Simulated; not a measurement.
# Bi4La2Au2, a composed functional: a self-consistent calculation at fixed positions

Program: an electronic-structure code (development build), plane waves with its own PAW datasets. The cell is strained, with displaced atoms. It was generated, and needn't be a real material.

## Input

Lengths are in Å, energies in eV and positions fractional. Keys for the starting density, mixing and convergence are left out.

```yaml
crystal:
  lattice:
    - [4.68846, 0.000184, -0.000262]
    - [0.000184, 4.689578, 0.000525]
    - [-0.000562, 0.001128, 10.078264]
  atoms:
    - { symbol: Bi, position: [0.228667, 0.261738, 0.804626] }
    - { symbol: Bi, position: [0.752872, 0.775462, 0.149275] }
    - { symbol: La, position: [0.819194, 0.702521, 0.733205] }
    - { symbol: La, position: [0.199063, 0.187967, 0.239811] }
    - { symbol: Bi, position: [0.758119, 0.298018, 0.482647] }
    - { symbol: Bi, position: [0.167298, 0.710168, 0.522921] }
    - { symbol: Au, position: [0.742891, 0.288293, 0.995493] }
    - { symbol: Au, position: [0.296536, 0.731731, 0.021053] }
kpoints:
  mp_grid: { grid: [4, 4, 2], shift: [0.5, 0.5, 0.5] }
magnetization:
  spin_polarized: false
scf:
  occupations: { method: fermi_dirac }
  lower_state_search: "off"
hamiltonian:
  pseudopotentials: { kind: paw }
  xc: { exchange: r2scan, correlation: pbesol }
basis:
  ecutwfc: 500
```

## Result

- Free energy: -88610.2734 eV per cell, -11076.2842 eV per atom (its zero depends on the PAW datasets)
- Energy extrapolated to zero smearing: -88610.2340 eV per cell
- Valence electrons: 120
- k-points at the start of the run: 16
- Spin: not polarised

Electrons near each atom are the smooth valence density's integral over a sphere (radii in Å: Bi 1.40, La 1.40, Au 1.40). The spheres may overlap, only waves up to 11 Å⁻¹ are summed, and the values aren't ionic charges.

| Atom | Electrons |
|---|---|
| Bi 1 | 12.99 |
| Bi 2 | 13.13 |
| La 3 | 8.41 |
| La 4 | 8.21 |
| Bi 5 | 13.01 |
| Bi 6 | 13.10 |
| Au 7 | 17.91 |
| Au 8 | 17.99 |

Long-wave Fourier components of the smooth valence density, as its integral over the cell times exp(-iG·r), in electrons:

| h k l | d, Å | Re | Im |
|---|---|---|---|
| 0 0 1 | 10.078 | 20.9 | 0.52 |
| 0 0 2 | 5.039 | 26.8 | -10.2 |
| 0 1 0 | 4.690 | -10.0 | 0.59 |
| 1 0 0 | 4.689 | 7.92 | 1.96 |
| 0 1 1 | 4.252 | 8.14 | -4.65 |
| 0 1 -1 | 4.252 | -4.82 | 7.99 |
| 1 0 -1 | 4.251 | -17.3 | -2.11 |
| 1 0 1 | 4.251 | -3.12 | 4.15 |
| 0 1 2 | 3.433 | 13.5 | 2.50 |
| 1 0 -2 | 3.433 | -10.5 | 7.02 |
| 0 1 -2 | 3.433 | -32.8 | 5.44 |
| 1 0 2 | 3.432 | 2.35 | 6.38 |
| 0 0 3 | 3.359 | -7.10 | -10.5 |
| 1 1 0 | 3.316 | 14.3 | -3.05 |

This state isn't known to be the ground state.
